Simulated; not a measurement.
# Ag2Se2K2, PBE: a self-consistent calculation at fixed positions

Program: an electronic-structure code (development build), plane waves with its own PAW datasets. The cell is strained, with displaced atoms. It was generated, and needn't be a real material.

## Input

Lengths are in Å, energies in eV and positions fractional. Keys for the starting density, mixing and convergence are left out.

```yaml
crystal:
  lattice:
    - [4.467876, -0.081368, 0.150612]
    - [-0.081368, 4.429779, -0.05563]
    - [0.252908, -0.093414, 7.266082]
  atoms:
    - { symbol: Ag, position: [0.944236, 0.936005, 0.953468] }
    - { symbol: Ag, position: [0.47936, 0.416744, 0.027298] }
    - { symbol: Se, position: [0.970031, 0.540455, 0.168514] }
    - { symbol: Se, position: [0.537037, 0.021774, 0.777974] }
    - { symbol: K, position: [0.033335, 0.512317, 0.652081] }
    - { symbol: K, position: [0.525378, 0.97896, 0.344091] }
kpoints:
  mp_grid: { grid: [4, 4, 3], shift: [0.0, 0.5, 0.5] }
magnetization:
  spin_polarized: false
scf:
  occupations: { method: fermi_dirac }
  lower_state_search: "off"
hamiltonian:
  pseudopotentials: { kind: paw }
  xc: pbe
basis:
  ecutwfc: 420
```

## Result

- Free energy: -29197.4029 eV per cell, -4866.2338 eV per atom (its zero depends on the PAW datasets)
- Energy extrapolated to zero smearing: -29197.4027 eV per cell
- Valence electrons: 88
- k-points at the start of the run: 24
- Spin: not polarised

Electrons near each atom are the smooth valence density's integral over a sphere (radii in Å: Ag 1.40, Se 1.40, K 1.40). The spheres may overlap, only waves up to 11 Å⁻¹ are summed, and the values aren't ionic charges.

| Atom | Electrons |
|---|---|
| Ag 1 | 18.30 |
| Ag 2 | 18.24 |
| Se 3 | 15.27 |
| Se 4 | 15.27 |
| K 5 | 7.90 |
| K 6 | 7.89 |

Long-wave Fourier components of the smooth valence density, as the integral over the cell of the density times exp(-iG·r), in electrons:

| h k l | d, Å | Re | Im |
|---|---|---|---|
| 0 0 1 | 7.252 | 35.2 | 3.68 |
| 1 0 0 | 4.458 | -0.78 | 8.63 |
| 0 1 0 | 4.427 | 1.12 | 1.24 |
| 1 0 1 | 3.918 | 1.96 | -1.77 |
| 0 1 -1 | 3.819 | -5.04 | -20.1 |
| 0 1 1 | 3.739 | -1.39 | 17.6 |
| 1 0 -1 | 3.688 | 3.36 | 11.1 |
| 0 0 2 | 3.626 | 3.03 | -3.33 |
| 1 -1 0 | 3.198 | -6.67 | -7.32 |
| 1 1 0 | 3.087 | -12.0 | 23.1 |
| 1 -1 1 | 3.000 | 17.4 | -9.21 |
| 1 0 2 | 2.911 | -1.04 | -12.1 |
| 1 1 1 | 2.872 | 11.4 | 16.1 |
| 1 -1 -1 | 2.858 | 26.6 | -7.85 |

This state isn't known to be the ground state.
